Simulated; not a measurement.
# Gd6Pd6Ge6, PBE: a self-consistent calculation at fixed positions

Program: an electronic-structure code (development build), plane waves with its own PAW datasets. The cell is a slab in vacuum. It was generated, and needn't be a real material.

## Input

Lengths are in Å, energies in eV and positions fractional. Keys for the starting density, mixing and convergence are left out.

```yaml
crystal:
  lattice:
    - [4.34043, 0.0, 0.0]
    - [-2.223783, 3.730156, 0.0]
    - [0.0, 0.0, 30.376171]
  atoms:
    - { symbol: Gd, position: [0.064296, 0.008252, 0.143269] }
    - { symbol: Gd, position: [0.129193, 0.99441, 0.378673] }
    - { symbol: Gd, position: [0.210456, 0.991252, 0.612455] }
    - { symbol: Gd, position: [0.010477, 0.008593, 0.024441] }
    - { symbol: Gd, position: [0.088125, 0.003658, 0.259228] }
    - { symbol: Gd, position: [0.162956, 0.978221, 0.497098] }
    - { symbol: Pd, position: [0.403675, 0.656149, 0.209603] }
    - { symbol: Pd, position: [0.471083, 0.648484, 0.443711] }
    - { symbol: Pd, position: [0.553392, 0.641086, 0.680545] }
    - { symbol: Pd, position: [0.70043, 0.347589, 0.091278] }
    - { symbol: Pd, position: [0.783705, 0.319561, 0.327048] }
    - { symbol: Pd, position: [0.842658, 0.301651, 0.564134] }
    - { symbol: Ge, position: [0.358773, 0.67089, 0.073718] }
    - { symbol: Ge, position: [0.439231, 0.659006, 0.310012] }
    - { symbol: Ge, position: [0.51054, 0.641318, 0.545912] }
    - { symbol: Ge, position: [0.737977, 0.313806, 0.191055] }
    - { symbol: Ge, position: [0.786421, 0.318267, 0.425738] }
    - { symbol: Ge, position: [0.893916, 0.310191, 0.661815] }
kpoints:
  mp_grid: { grid: [5, 5, 1], shift: [0.0, 0.5, 0.0] }
magnetization:
  spin_polarized: false
scf:
  occupations: { method: fermi_dirac }
  lower_state_search: "off"
hamiltonian:
  pseudopotentials: { kind: paw }
  xc: pbe
basis:
  ecutwfc: 420
```

## Result

- Free energy: -123571.0465 eV per cell, -6865.0581 eV per atom (its zero depends on the PAW datasets)
- Energy extrapolated to zero smearing: -123568.5923 eV per cell
- Valence electrons: 300
- k-points at the start of the run: 13
- Spin: not polarised

Electrons near each atom are the smooth valence density's integral over a sphere (radii in Å: Gd 1.40, Pd 1.40, Ge 1.40). The spheres may overlap, only waves up to 11 Å⁻¹ are summed, and the values aren't ionic charges.

| Atom | Electrons |
|---|---|
| Gd 1 | 15.94 |
| Gd 2 | 15.94 |
| Gd 3 | 15.95 |
| Gd 4 | 15.83 |
| Gd 5 | 15.93 |
| Gd 6 | 15.90 |
| Pd 7 | 17.50 |
| Pd 8 | 17.48 |
| Pd 9 | 17.25 |
| Pd 10 | 17.49 |
| Pd 11 | 17.47 |
| Pd 12 | 17.51 |
| Ge 13 | 13.17 |
| Ge 14 | 13.15 |
| Ge 15 | 13.17 |
| Ge 16 | 13.17 |
| Ge 17 | 13.17 |
| Ge 18 | 13.00 |

Long-wave Fourier components of the smooth valence density, as its integral over the cell times exp(-iG·r), in electrons:

| h k l | d, Å | Re | Im |
|---|---|---|---|
| 0 0 1 | 30.376 | -67.1 | -84.1 |
| 0 0 2 | 15.188 | 14.1 | -64.1 |
| 0 0 3 | 10.125 | 15.5 | -6.72 |
| 0 0 4 | 7.594 | -18.2 | -7.67 |
| 0 0 5 | 6.075 | -5.39 | -26.0 |
| 0 0 6 | 5.063 | 5.57 | -17.7 |
| 0 0 7 | 4.340 | -3.15 | 1.83 |
| 0 0 8 | 3.797 | -49.6 | -3.67 |
| 1 -1 0 | 3.775 | 8.84 | 5.78 |
| 1 -1 1 | 3.746 | 0.84 | -0.69 |
| 1 -1 -1 | 3.746 | 11.7 | -3.59 |
| 0 1 0 | 3.730 | 1.57 | -5.13 |
| 1 0 0 | 3.728 | 3.57 | 4.14 |
| 0 1 1 | 3.702 | 3.97 | -5.80 |

This state isn't known to be the ground state.
